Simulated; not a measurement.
# PrF3, a composed functional: a self-consistent calculation at fixed positions

Program: an electronic-structure code (development build), plane waves with its own PAW datasets. The cell is a slab in vacuum. It was generated, and needn't be a real material.

## Input

Lengths are in Å, energies in eV and positions fractional. Keys for the starting density, mixing and convergence are left out.

```yaml
crystal:
  lattice:
    - [4.313556, 0.0, 0.0]
    - [-0.068623, -4.329828, 0.0]
    - [0.0, 0.0, 16.40553]
  atoms:
    - { symbol: Pr, position: [0.984763, 0.990721, 0.039498] }
    - { symbol: F, position: [0.502548, 0.323552, 0.218389] }
    - { symbol: F, position: [0.235254, 0.540576, 0.104658] }
    - { symbol: F, position: [0.746458, 0.706109, 0.161486] }
kpoints:
  mp_grid: { grid: [4, 4, 1], shift: [0.0, 0.5, 0.0] }
magnetization:
  spin_polarized: true
scf:
  occupations: { method: fermi_dirac }
hamiltonian:
  pseudopotentials: { kind: paw }
  xc: { exchange: r2scan, correlation: pbesol }
basis:
  ecutwfc: 500
```

## Result

- Free energy: -9389.7936 eV per cell, -2347.4484 eV per atom (its zero depends on the PAW datasets)
- Energy extrapolated to zero smearing: -9389.7542 eV per cell
- Valence electrons: 34
- k-points at the start of the run: 8
- Spin: collinear
- Total spin moment of the cell: about 4.0 μB

Electrons near each atom are the smooth valence density's integral over a sphere (radii in Å: Pr 1.40, F 0.96). The spheres may overlap, only waves up to 11 Å⁻¹ are summed, and the values aren't ionic charges. The spin moments are the program's own, from other spheres that don't overlap.

| Atom | Electrons | Spin moment, μB |
|---|---|---|
| Pr 1 | 10.29 | 2.42 |
| F 2 | 6.35 | 0.82 |
| F 3 | 6.64 | -0.02 |
| F 4 | 6.60 | 0.09 |

Long-wave Fourier components of the smooth valence density, as its integral over the cell times exp(-iG·r), in electrons:

| h k l | d, Å | Re | Im |
|---|---|---|---|
| 0 0 1 | 16.405 | 22.5 | -20.3 |
| 0 0 2 | 8.203 | 1.96 | -20.8 |
| 0 0 3 | 5.468 | -5.89 | -7.80 |
| 0 1 0 | 4.330 | -2.56 | 2.72 |
| 1 0 0 | 4.313 | 2.35 | 0.87 |
| 0 1 1 | 4.186 | 2.33 | 9.83 |
| 0 1 -1 | 4.186 | 0.48 | -2.12 |
| 1 0 1 | 4.171 | 8.64 | 2.80 |
| 1 0 -1 | 4.171 | 4.97 | -4.69 |
| 0 0 4 | 4.101 | -0.61 | -0.42 |
| 0 1 2 | 3.829 | 13.2 | 7.89 |
| 0 1 -2 | 3.829 | 3.18 | -1.76 |
| 1 0 2 | 3.817 | 12.1 | -5.49 |
| 1 0 -2 | 3.817 | 12.1 | -2.12 |

This state isn't known to be the ground state. An open f shell has many self-consistent states, and a run often ends in a higher one.
